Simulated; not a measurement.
# S16Ge4Hg4Cu8, LDA: a self-consistent calculation at fixed positions

Program: an electronic-structure code (development build), plane waves with its own PAW datasets. The cell is disordered. It was generated, and needn't be a real material.

## Input

Lengths are in Å, energies in eV and positions fractional. Keys for the starting density, mixing and convergence are left out.

```yaml
crystal:
  lattice:
    - [8.734929, -0.135994, -1.049195]
    - [-0.334691, 7.954259, -0.982077]
    - [0.21264, -1.520409, 9.495089]
  atoms:
    - { symbol: S, position: [0.214044, 0.558796, 0.249173] }
    - { symbol: S, position: [0.496448, 0.651826, 0.636456] }
    - { symbol: S, position: [0.563421, 0.965974, 0.799191] }
    - { symbol: S, position: [0.619061, 0.09015, 0.525974] }
    - { symbol: S, position: [0.98758, 0.496467, 0.384994] }
    - { symbol: S, position: [0.954061, 0.363668, 0.106049] }
    - { symbol: S, position: [0.946914, 0.459207, 0.637595] }
    - { symbol: S, position: [0.75125, 0.552594, 0.027352] }
    - { symbol: S, position: [0.861332, 0.150869, 0.413332] }
    - { symbol: S, position: [0.982331, 0.971876, 0.674327] }
    - { symbol: S, position: [0.084415, 0.601804, 0.939584] }
    - { symbol: S, position: [0.492221, 0.656159, 0.365593] }
    - { symbol: S, position: [0.355997, 0.049041, 0.97584] }
    - { symbol: S, position: [0.555107, 0.284995, 0.953394] }
    - { symbol: S, position: [0.775803, 0.725674, 0.828623] }
    - { symbol: S, position: [0.821673, 0.150757, 0.867498] }
    - { symbol: Ge, position: [0.78075, 0.073294, 0.116951] }
    - { symbol: Ge, position: [0.545594, 0.78793, 0.9975] }
    - { symbol: Ge, position: [0.093746, 0.163268, 0.254386] }
    - { symbol: Ge, position: [0.689739, 0.382775, 0.744003] }
    - { symbol: Hg, position: [0.033264, 0.943237, 0.960851] }
    - { symbol: Hg, position: [0.050743, 0.838026, 0.381032] }
    - { symbol: Hg, position: [0.353149, 0.91573, 0.554726] }
    - { symbol: Hg, position: [0.148328, 0.199854, 0.56721] }
    - { symbol: Cu, position: [0.773282, 0.697179, 0.533864] }
    - { symbol: Cu, position: [0.178433, 0.72334, 0.715299] }
    - { symbol: Cu, position: [0.374151, 0.478835, 0.815378] }
    - { symbol: Cu, position: [0.455609, 0.028872, 0.2531] }
    - { symbol: Cu, position: [0.664594, 0.364909, 0.315213] }
    - { symbol: Cu, position: [0.135756, 0.254118, 0.882307] }
    - { symbol: Cu, position: [0.724283, 0.823033, 0.27227] }
    - { symbol: Cu, position: [0.359203, 0.367923, 0.420066] }
kpoints:
  mp_grid: { grid: [2, 3, 2], shift: [0.0, 0.0, 0.0] }
magnetization:
  spin_polarized: false
scf:
  occupations: { method: fermi_dirac }
  lower_state_search: "off"
hamiltonian:
  pseudopotentials: { kind: paw }
  xc: lda
basis:
  ecutwfc: 420
```

## Result

- Free energy: -137291.5291 eV per cell, -4290.3603 eV per atom (its zero depends on the PAW datasets)
- Energy extrapolated to zero smearing: -137291.2592 eV per cell
- Valence electrons: 384
- k-points at the start of the run: 8
- Spin: not polarised

Electrons near each atom are the smooth valence density's integral over a sphere (radii in Å: S 1.32, Ge 1.40, Hg 1.40, Cu 1.40). The spheres may overlap, only waves up to 11 Å⁻¹ are summed, and the values aren't ionic charges.

| Atom | Electrons |
|---|---|
| S 1 | 4.98 |
| S 2 | 5.06 |
| S 3 | 5.09 |
| S 4 | 5.04 |
| S 5 | 5.05 |
| S 6 | 5.08 |
| S 7 | 5.04 |
| S 8 | 5.09 |
| S 9 | 5.10 |
| S 10 | 5.07 |
| S 11 | 4.95 |
| S 12 | 5.02 |
| S 13 | 5.03 |
| S 14 | 5.04 |
| S 15 | 5.09 |
| S 16 | 5.14 |
| Ge 17 | 12.59 |
| Ge 18 | 12.55 |
| Ge 19 | 12.60 |
| Ge 20 | 12.60 |
| Hg 21 | 18.57 |
| Hg 22 | 18.55 |
| Hg 23 | 18.57 |
| Hg 24 | 18.55 |
| Cu 25 | 18.09 |
| Cu 26 | 18.02 |
| Cu 27 | 18.03 |
| Cu 28 | 17.99 |
| Cu 29 | 18.01 |
| Cu 30 | 18.09 |
| Cu 31 | 18.11 |
| Cu 32 | 18.04 |

Long-wave Fourier components of the smooth valence density, as its integral over the cell times exp(-iG·r), in electrons:

| h k l | d, Å | Re | Im |
|---|---|---|---|
| 0 0 1 | 9.182 | -29.7 | -1.82 |
| 1 0 0 | 8.738 | 5.85 | -9.75 |
| 0 1 0 | 7.685 | 24.7 | 0.57 |
| 0 1 -1 | 6.943 | 21.2 | 19.4 |
| 1 0 -1 | 6.707 | -30.7 | 3.20 |
| 1 0 1 | 6.010 | 45.0 | 24.2 |
| 1 -1 0 | 5.986 | 40.2 | -2.87 |
| 1 1 0 | 5.577 | -0.93 | -10.5 |
| 1 1 -1 | 5.485 | 3.96 | -18.9 |
| 1 -1 1 | 5.388 | -7.46 | 34.1 |
| 0 1 1 | 5.210 | 1.84 | -43.7 |
| 1 -1 -1 | 4.710 | -0.41 | 33.6 |
| 0 0 2 | 4.591 | -9.47 | 46.4 |
| 0 1 -2 | 4.551 | 1.95 | 35.3 |

This state isn't known to be the ground state.
